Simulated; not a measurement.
# ScSi, a composed functional: a self-consistent calculation at fixed positions

Program: an electronic-structure code (development build), plane waves with its own PAW datasets. The cell is a crystal's, with a point defect. It was generated, and needn't be a real material.

## Input

Lengths are in Å, energies in eV and positions fractional. Keys for the starting density, mixing and convergence are left out.

```yaml
crystal:
  lattice:
    - [3.306993, 0.000253, 0.000745]
    - [0.000253, 3.280382, -0.006429]
    - [0.000745, -0.006429, 3.254442]
  atoms:
    - { symbol: Sc, position: [0.504515, 0.518905, 0.515293] }
    - { symbol: Si, position: [0.994627, 0.931073, 0.973505] }
kpoints:
  mp_grid: { grid: [4, 4, 4], shift: [0, 0, 0] }
magnetization:
  spin_polarized: false
scf:
  occupations: { method: gaussian, width: 0.2212 }
hamiltonian:
  pseudopotentials: { kind: paw }
  xc: { preset: r2scan0, exx: 0.061 }
basis:
  ecutwfc: 500
```

## Result

The hybrid ran on the mesh above. Its free energy and density were then corrected to a 5×6×6 mesh, by adding the change that an r2SCAN run showed between the two meshes.

- Free energy: -2779.9508 eV per cell, -1389.9754 eV per atom (its zero depends on the PAW datasets)
- Valence electrons: 15
- k-points at the start of the run: 36
- Spin: not polarised

Electrons near each atom are the smooth valence density's integral over a sphere (radii in Å: Sc 1.40, Si 1.40). The spheres may overlap, only waves up to 11 Å⁻¹ are summed, and the values aren't ionic charges.

| Atom | Electrons |
|---|---|
| Sc 1 | 9.69 |
| Si 2 | 3.38 |

Long-wave Fourier components of the smooth valence density, as its integral over the cell times exp(-iG·r), in electrons:

| h k l | d, Å | Re | Im |
|---|---|---|---|
| 1 0 0 | 3.307 | -5.40 | 0.25 |
| 0 1 0 | 3.280 | -5.49 | 1.47 |
| 0 0 1 | 3.254 | -5.34 | 0.92 |
| 1 1 0 | 2.329 | 5.12 | -0.56 |
| 1 -1 0 | 2.329 | 5.17 | 0.31 |
| 1 0 1 | 2.320 | 5.11 | -0.53 |
| 1 0 -1 | 2.319 | 5.14 | 0.28 |
| 0 1 -1 | 2.315 | 5.17 | -0.02 |
| 0 1 1 | 2.306 | 4.94 | -0.85 |
| 1 -1 1 | 1.897 | -3.91 | 0.05 |
| 1 1 -1 | 1.896 | -3.91 | 0.15 |
| 1 1 1 | 1.892 | -3.82 | 0.82 |
| 1 -1 -1 | 1.891 | -3.85 | -0.62 |
| 2 0 0 | 1.653 | 2.80 | -0.18 |

This state isn't known to be the ground state.
